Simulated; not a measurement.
# Mo2Cl6, a composed functional: a self-consistent calculation at fixed positions

Program: an electronic-structure code (development build), plane waves with its own PAW datasets. The cell is a slab in vacuum. It was generated, and needn't be a real material.

## Input

Lengths are in Å, energies in eV and positions fractional. Keys for the starting density, mixing and convergence are left out.

```yaml
crystal:
  lattice:
    - [4.042489, 0.0, 0.0]
    - [-0.19063, -7.171428, 0.0]
    - [0.0, 0.0, 18.764096]
  atoms:
    - { symbol: Mo, position: [0.213924, 0.766378, 0.272359] }
    - { symbol: Mo, position: [0.759831, 0.772406, 0.053229] }
    - { symbol: Cl, position: [0.174646, 0.323354, 0.305491] }
    - { symbol: Cl, position: [0.701518, 0.592807, 0.195329] }
    - { symbol: Cl, position: [0.258771, 0.502945, 0.074464] }
    - { symbol: Cl, position: [0.739318, 0.119828, 0.044063] }
    - { symbol: Cl, position: [0.21108, 0.923226, 0.141991] }
    - { symbol: Cl, position: [0.712896, 0.002221, 0.289494] }
kpoints:
  mp_grid: { grid: [5, 3, 1], shift: [0.5, 0.5, 0.0] }
magnetization:
  spin_polarized: false
scf:
  occupations: { method: fermi_dirac }
  lower_state_search: "off"
hamiltonian:
  pseudopotentials: { kind: paw }
  xc: { exchange: b88, correlation: lda }
basis:
  ecutwfc: 420
```

## Result

- Free energy: -16644.2219 eV per cell, -2080.5277 eV per atom (its zero depends on the PAW datasets)
- Energy extrapolated to zero smearing: -16643.9705 eV per cell
- Valence electrons: 70
- k-points at the start of the run: 8
- Spin: not polarised

Electrons near each atom are the smooth valence density's integral over a sphere (radii in Å: Mo 1.40, Cl 1.28). The spheres may overlap, only waves up to 11 Å⁻¹ are summed, and the values aren't ionic charges.

| Atom | Electrons |
|---|---|
| Mo 1 | 12.00 |
| Mo 2 | 12.02 |
| Cl 3 | 6.06 |
| Cl 4 | 6.13 |
| Cl 5 | 6.12 |
| Cl 6 | 6.13 |
| Cl 7 | 6.15 |
| Cl 8 | 6.12 |

Long-wave Fourier components of the smooth valence density, as the integral over the cell of the density times exp(-iG·r), in electrons:

| h k l | d, Å | Re | Im |
|---|---|---|---|
| 0 0 1 | 18.764 | 26.3 | -48.1 |
| 0 0 2 | 9.382 | -10.0 | -16.3 |
| 0 1 0 | 7.171 | 4.98 | 20.3 |
| 0 1 1 | 6.699 | 16.0 | 7.50 |
| 0 1 -1 | 6.699 | -13.2 | 13.3 |
| 0 0 3 | 6.255 | 14.9 | -1.72 |
| 0 1 2 | 5.698 | 10.0 | -3.52 |
| 0 1 -2 | 5.698 | -10.2 | -5.22 |
| 0 1 3 | 4.714 | 2.78 | -1.28 |
| 0 1 -3 | 4.714 | 5.32 | -2.04 |
| 0 0 4 | 4.691 | 12.2 | -27.8 |
| 1 0 0 | 4.041 | 2.99 | 0.52 |
| 1 0 1 | 3.950 | -6.15 | 6.80 |
| 1 0 -1 | 3.950 | 5.20 | 12.0 |

This state isn't known to be the ground state.
